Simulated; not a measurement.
# In2ZnTe4, a composed functional: a self-consistent calculation at fixed positions

Program: an electronic-structure code (development build), plane waves with its own PAW datasets. The cell is strained, with displaced atoms. It was generated, and needn't be a real material.

## Input

Lengths are in Å, energies in eV and positions fractional. Keys for the starting density, mixing and convergence are left out.

```yaml
crystal:
  lattice:
    - [0.0319, 5.929529, -0.000896]
    - [6.147505, 0.0319, 0.046789]
    - [3.042929, 2.98161, -6.196474]
  atoms:
    - { symbol: In, position: [0.477028, 0.520341, 0.027504] }
    - { symbol: In, position: [0.778281, 0.257541, 0.492361] }
    - { symbol: Zn, position: [0.021403, 0.004383, 0.035863] }
    - { symbol: Te, position: [0.398481, 0.379037, 0.761961] }
    - { symbol: Te, position: [0.653029, 0.091841, 0.232692] }
    - { symbol: Te, position: [0.908463, 0.869482, 0.726027] }
    - { symbol: Te, position: [0.06952, 0.595956, 0.284923] }
kpoints:
  mp_grid: { grid: [4, 3, 3], shift: [0.0, 0.0, 0.0] }
magnetization:
  spin_polarized: false
scf:
  occupations: { method: fermi_dirac }
  lower_state_search: "off"
hamiltonian:
  pseudopotentials: { kind: paw }
  xc: { exchange: { b88: 0.89, pbe: 0.11 }, correlation: pbesol }
basis:
  ecutwfc: 420
```

## Result

- Free energy: -42616.2765 eV per cell, -6088.0395 eV per atom (its zero depends on the PAW datasets)
- Energy extrapolated to zero smearing: -42616.2758 eV per cell
- Valence electrons: 102
- k-points at the start of the run: 19
- Spin: not polarised

Electrons near each atom are the smooth valence density's integral over a sphere (radii in Å: In 1.40, Zn 1.40, Te 1.40). The spheres may overlap, only waves up to 11 Å⁻¹ are summed, and the values aren't ionic charges.

| Atom | Electrons |
|---|---|
| In 1 | 11.55 |
| In 2 | 11.90 |
| Zn 3 | 11.43 |
| Te 4 | 14.24 |
| Te 5 | 14.26 |
| Te 6 | 14.16 |
| Te 7 | 14.53 |

Long-wave Fourier components of the smooth valence density, as its integral over the cell times exp(-iG·r), in electrons:

| h k l | d, Å | Re | Im |
|---|---|---|---|
| 0 0 1 | 6.219 | 7.81 | -4.53 |
| 0 1 0 | 5.544 | -0.91 | -8.74 |
| 0 1 1 | 5.478 | 1.17 | 5.43 |
| 1 0 1 | 5.353 | -1.94 | -16.8 |
| 1 0 0 | 5.351 | 6.68 | 12.1 |
| 1 1 1 | 4.290 | 8.67 | 5.10 |
| 1 -1 0 | 4.245 | 9.91 | 0.97 |
| 1 1 0 | 3.548 | 23.9 | 38.0 |
| 1 -1 1 | 3.524 | 32.3 | 39.3 |
| 1 1 2 | 3.515 | 25.5 | -50.7 |
| 1 -1 -1 | 3.489 | 19.5 | -36.5 |
| 0 1 -1 | 3.462 | 2.72 | 6.82 |
| 0 1 2 | 3.413 | 0.50 | -17.3 |
| 1 0 2 | 3.398 | 3.51 | 2.73 |

This state isn't known to be the ground state.
